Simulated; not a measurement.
# Mn4K4P4, a composed functional: a self-consistent calculation at fixed positions

Program: an electronic-structure code (development build), plane waves with its own PAW datasets. The cell is a slab in vacuum. It was generated, and needn't be a real material.

## Input

Lengths are in Å, energies in eV and positions fractional. Keys for the starting density, mixing and convergence are left out.

```yaml
crystal:
  lattice:
    - [6.03985, 0.0, 0.0]
    - [2.626331, 8.173966, 0.0]
    - [0.0, 0.0, 21.87979648]
  atoms:
    - { symbol: Mn, position: [0.334616, 0.101261, 0.47269482] }
    - { symbol: Mn, position: [0.778632, 0.226857, 0.59386034] }
    - { symbol: Mn, position: [0.844614, 0.09542, 0.4713634] }
    - { symbol: Mn, position: [0.286697, 0.229872, 0.59525101] }
    - { symbol: K, position: [0.280552, 0.73034, 0.45497281] }
    - { symbol: K, position: [0.714743, 0.85794, 0.57534133] }
    - { symbol: K, position: [0.902745, 0.473929, 0.48972213] }
    - { symbol: K, position: [0.335602, 0.601311, 0.61151375] }
    - { symbol: P, position: [0.035039, 0.201534, 0.38848625] }
    - { symbol: P, position: [0.478356, 0.329066, 0.51258215] }
    - { symbol: P, position: [0.700914, 0.871439, 0.43475881] }
    - { symbol: P, position: [0.139485, 0.000356, 0.55514729] }
kpoints:
  mp_grid: { grid: [3, 3, 1], shift: [0.5, 0.5, 0.0] }
magnetization:
  spin_polarized: false
scf:
  occupations: { method: fermi_dirac }
  lower_state_search: "off"
hamiltonian:
  pseudopotentials: { kind: paw }
  xc:
    exchange: { pbe: { weight: 1.0, kappa: 0.649, mu: 0.1114 } }
    correlation: pbe
efield:
  axis: 3
  dipole_correction: true
  amplitude: -0.236
basis:
  ecutwfc: 420
```

## Result

- Free energy: -24401.4981 eV per cell, -2033.4582 eV per atom (its zero depends on the PAW datasets)
- Energy extrapolated to zero smearing: -24401.1497 eV per cell
- Valence electrons: 116
- k-points at the start of the run: 5
- Spin: not polarised

Electrons near each atom are the smooth valence density's integral over a sphere (radii in Å: Mn 1.40, K 1.40, P 1.39). The spheres may overlap, only waves up to 11 Å⁻¹ are summed, and the values aren't ionic charges.

| Atom | Electrons |
|---|---|
| Mn 1 | 14.24 |
| Mn 2 | 14.05 |
| Mn 3 | 14.26 |
| Mn 4 | 14.10 |
| K 5 | 7.86 |
| K 6 | 7.88 |
| K 7 | 7.87 |
| K 8 | 7.84 |
| P 9 | 4.09 |
| P 10 | 4.41 |
| P 11 | 4.21 |
| P 12 | 4.43 |

Long-wave Fourier components of the smooth valence density, as its integral over the cell times exp(-iG·r), in electrons:

| h k l | d, Å | Re | Im |
|---|---|---|---|
| 0 0 1 | 21.880 | -104 | 15.1 |
| 0 0 2 | 10.940 | 72.2 | -22.3 |
| 0 1 0 | 8.174 | 23.5 | -32.0 |
| 0 1 1 | 7.657 | -14.3 | 24.3 |
| 0 1 -1 | 7.657 | -30.5 | 31.7 |
| 0 0 3 | 7.293 | -34.1 | 17.6 |
| 0 1 2 | 6.548 | 5.88 | -11.8 |
| 0 1 -2 | 6.548 | 32.7 | -23.8 |
| 1 0 0 | 5.750 | 0.50 | -2.98 |
| 1 1 0 | 5.573 | 3.01 | -0.42 |
| 1 0 1 | 5.561 | 0.29 | -3.08 |
| 1 0 -1 | 5.561 | -1.86 | 6.95 |
| 0 0 4 | 5.470 | 2.72 | -2.16 |
| 0 1 3 | 5.442 | -0.26 | -0.66 |

This state isn't known to be the ground state.
